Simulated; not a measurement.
# Se8Al4Li4, r2SCAN: a self-consistent calculation at fixed positions

Program: an electronic-structure code (development build), plane waves with its own PAW datasets. The cell is strained, with displaced atoms. It was generated, and needn't be a real material.

## Input

Lengths are in Å, energies in eV and positions fractional. Keys for the starting density, mixing and convergence are left out.

```yaml
crystal:
  lattice:
    - [6.675776, 0.028255, -0.067358]
    - [0.034231, 8.078981, -0.011645]
    - [-0.064404, -0.009191, 6.506554]
  atoms:
    - { symbol: Se, position: [0.060366, 0.104983, 0.635624] }
    - { symbol: Se, position: [0.943877, 0.892413, 0.114206] }
    - { symbol: Se, position: [0.439797, 0.616078, 0.137142] }
    - { symbol: Se, position: [0.578889, 0.3783, 0.63798] }
    - { symbol: Se, position: [0.396385, 0.138333, 0.115546] }
    - { symbol: Se, position: [0.593347, 0.855811, 0.632212] }
    - { symbol: Se, position: [0.121626, 0.642158, 0.625349] }
    - { symbol: Se, position: [0.934175, 0.366445, 0.128383] }
    - { symbol: Al, position: [0.077742, 0.140357, 0.017757] }
    - { symbol: Al, position: [0.913487, 0.878746, 0.525866] }
    - { symbol: Al, position: [0.456274, 0.624898, 0.496725] }
    - { symbol: Al, position: [0.571346, 0.374969, 0.988156] }
    - { symbol: Li, position: [0.087362, 0.610054, 0.98842] }
    - { symbol: Li, position: [0.920117, 0.384072, 0.526016] }
    - { symbol: Li, position: [0.401044, 0.100987, 0.474172] }
    - { symbol: Li, position: [0.590463, 0.875327, 0.967434] }
kpoints:
  mp_grid: { grid: [3, 3, 3], shift: [0.0, 0.0, 0.0] }
magnetization:
  spin_polarized: false
scf:
  occupations: { method: fermi_dirac }
  lower_state_search: "off"
hamiltonian:
  pseudopotentials: { kind: paw }
  xc: r2scan
basis:
  ecutwfc: 500
```

## Result

- Free energy: -46825.5631 eV per cell, -2926.5977 eV per atom (its zero depends on the PAW datasets)
- Energy extrapolated to zero smearing: -46825.5631 eV per cell
- Valence electrons: 152
- k-points at the start of the run: 14
- Spin: not polarised

Electrons near each atom are the smooth valence density's integral over a sphere (radii in Å: Se 1.40, Al 1.40, Li 1.40). The spheres may overlap, only waves up to 11 Å⁻¹ are summed, and the values aren't ionic charges.

| Atom | Electrons |
|---|---|
| Se 1 | 15.32 |
| Se 2 | 15.20 |
| Se 3 | 15.26 |
| Se 4 | 15.31 |
| Se 5 | 15.34 |
| Se 6 | 15.40 |
| Se 7 | 15.25 |
| Se 8 | 15.28 |
| Al 9 | 2.65 |
| Al 10 | 2.36 |
| Al 11 | 2.43 |
| Al 12 | 2.26 |
| Li 13 | 2.92 |
| Li 14 | 2.84 |
| Li 15 | 2.82 |
| Li 16 | 3.01 |

Long-wave Fourier components of the smooth valence density, as the integral over the cell of the density times exp(-iG·r), in electrons:

| h k l | d, Å | Re | Im |
|---|---|---|---|
| 0 1 0 | 8.079 | 0.96 | 0.73 |
| 1 0 0 | 6.675 | 1.10 | -3.69 |
| 0 0 1 | 6.506 | 2.41 | 3.21 |
| 1 1 0 | 5.167 | 8.20 | -2.61 |
| 1 -1 0 | 5.124 | 7.15 | 3.00 |
| 0 1 -1 | 5.074 | 5.36 | -5.88 |
| 0 1 1 | 5.060 | -3.47 | -2.12 |
| 1 0 -1 | 4.706 | 5.13 | -0.28 |
| 1 0 1 | 4.613 | -0.95 | -2.74 |
| 1 1 -1 | 4.080 | -0.74 | -3.56 |
| 1 -1 -1 | 4.052 | 4.11 | -0.05 |
| 0 2 0 | 4.039 | -0.21 | 0.31 |
| 1 1 1 | 4.013 | -7.47 | 3.85 |
| 1 -1 1 | 3.999 | 2.45 | -2.83 |

This state isn't known to be the ground state.
